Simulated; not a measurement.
# In2Li3RuBaMg2Ge2, r2SCAN: a self-consistent calculation at fixed positions

Program: an electronic-structure code (development build), plane waves with its own PAW datasets. The cell is a stack of two films. It was generated, and needn't be a real material.

## Input

Lengths are in Å, energies in eV and positions fractional. Keys for the starting density, mixing and convergence are left out.

```yaml
crystal:
  lattice:
    - [4.750251, 0.015207, 0.15777]
    - [2.388295, 3.861591, 0.092013]
    - [0.451986, 0.043426, 12.899875]
  atoms:
    - { symbol: In, position: [0.380993, 0.517928, 0.192303] }
    - { symbol: In, position: [0.725928, 0.821113, 0.034474] }
    - { symbol: Li, position: [0.991412, 0.132661, 0.090565] }
    - { symbol: Ru, position: [0.679263, 0.781023, 0.2247] }
    - { symbol: Ba, position: [0.157129, 0.20823, 0.397503] }
    - { symbol: Mg, position: [0.473679, 0.61758, 0.812922] }
    - { symbol: Mg, position: [0.135722, 0.178957, 0.679742] }
    - { symbol: Li, position: [0.827451, 0.886189, 0.618543] }
    - { symbol: Li, position: [0.862956, 0.863314, 0.875924] }
    - { symbol: Ge, position: [0.470883, 0.527909, 0.586421] }
    - { symbol: Ge, position: [0.120446, 0.172541, 0.919338] }
kpoints:
  mp_grid: { grid: [5, 5, 2], shift: [0.5, 0.0, 0.5] }
magnetization:
  spin_polarized: true
scf:
  occupations: { method: methfessel_paxton, width: 0.0151 }
hamiltonian:
  pseudopotentials: { kind: paw }
  xc: r2scan
basis:
  ecutwfc: 500
```

## Result

- Free energy: -36152.4057 eV per cell, -3286.5823 eV per atom (its zero depends on the PAW datasets)
- Energy extrapolated to zero smearing: -36152.4057 eV per cell
- Valence electrons: 109
- k-points at the start of the run: 25
- Spin: collinear
- Total spin moment of the cell: about 0.0 μB

Electrons near each atom are the smooth valence density's integral over a sphere (radii in Å: In 1.40, Li 1.40, Ru 1.40, Ba 1.40, Mg 1.40, Ge 1.40). The spheres may overlap, only waves up to 11 Å⁻¹ are summed, and the values aren't ionic charges. The spin moments are the program's own, from other spheres that don't overlap.

| Atom | Electrons | Spin moment, μB |
|---|---|---|
| In 1 | 11.72 | 0.00 |
| In 2 | 11.68 | 0.00 |
| Li 3 | 3.06 | 0.00 |
| Ru 4 | 15.29 | 0.03 |
| Ba 5 | 7.38 | 0.00 |
| Mg 6 | 8.94 | 0.00 |
| Mg 7 | 8.90 | 0.00 |
| Li 8 | 2.81 | 0.00 |
| Li 9 | 3.27 | 0.00 |
| Ge 10 | 12.90 | 0.00 |
| Ge 11 | 13.01 | 0.00 |

Long-wave Fourier components of the smooth valence density, as its integral over the cell times exp(-iG·r), in electrons:

| h k l | d, Å | Re | Im |
|---|---|---|---|
| 0 0 1 | 12.878 | 13.9 | -1.48 |
| 0 0 2 | 6.439 | -7.75 | -12.9 |
| 0 0 3 | 4.293 | -3.54 | 23.8 |
| 1 1 0 | 4.050 | -4.01 | -18.4 |
| 1 0 0 | 4.027 | -11.5 | -4.01 |
| 1 1 1 | 3.933 | 0.36 | 12.5 |
| 1 0 1 | 3.905 | 19.8 | 15.0 |
| 0 1 0 | 3.854 | -5.20 | 7.77 |
| 1 1 -1 | 3.797 | -24.2 | -16.5 |
| 1 0 -1 | 3.785 | -6.37 | 2.30 |
| 0 1 1 | 3.699 | 24.4 | 7.89 |
| 0 1 -1 | 3.686 | -2.22 | 6.86 |
| 1 1 2 | 3.527 | 9.91 | -5.02 |
| 1 0 2 | 3.501 | 18.6 | 15.2 |

This state isn't known to be the ground state.
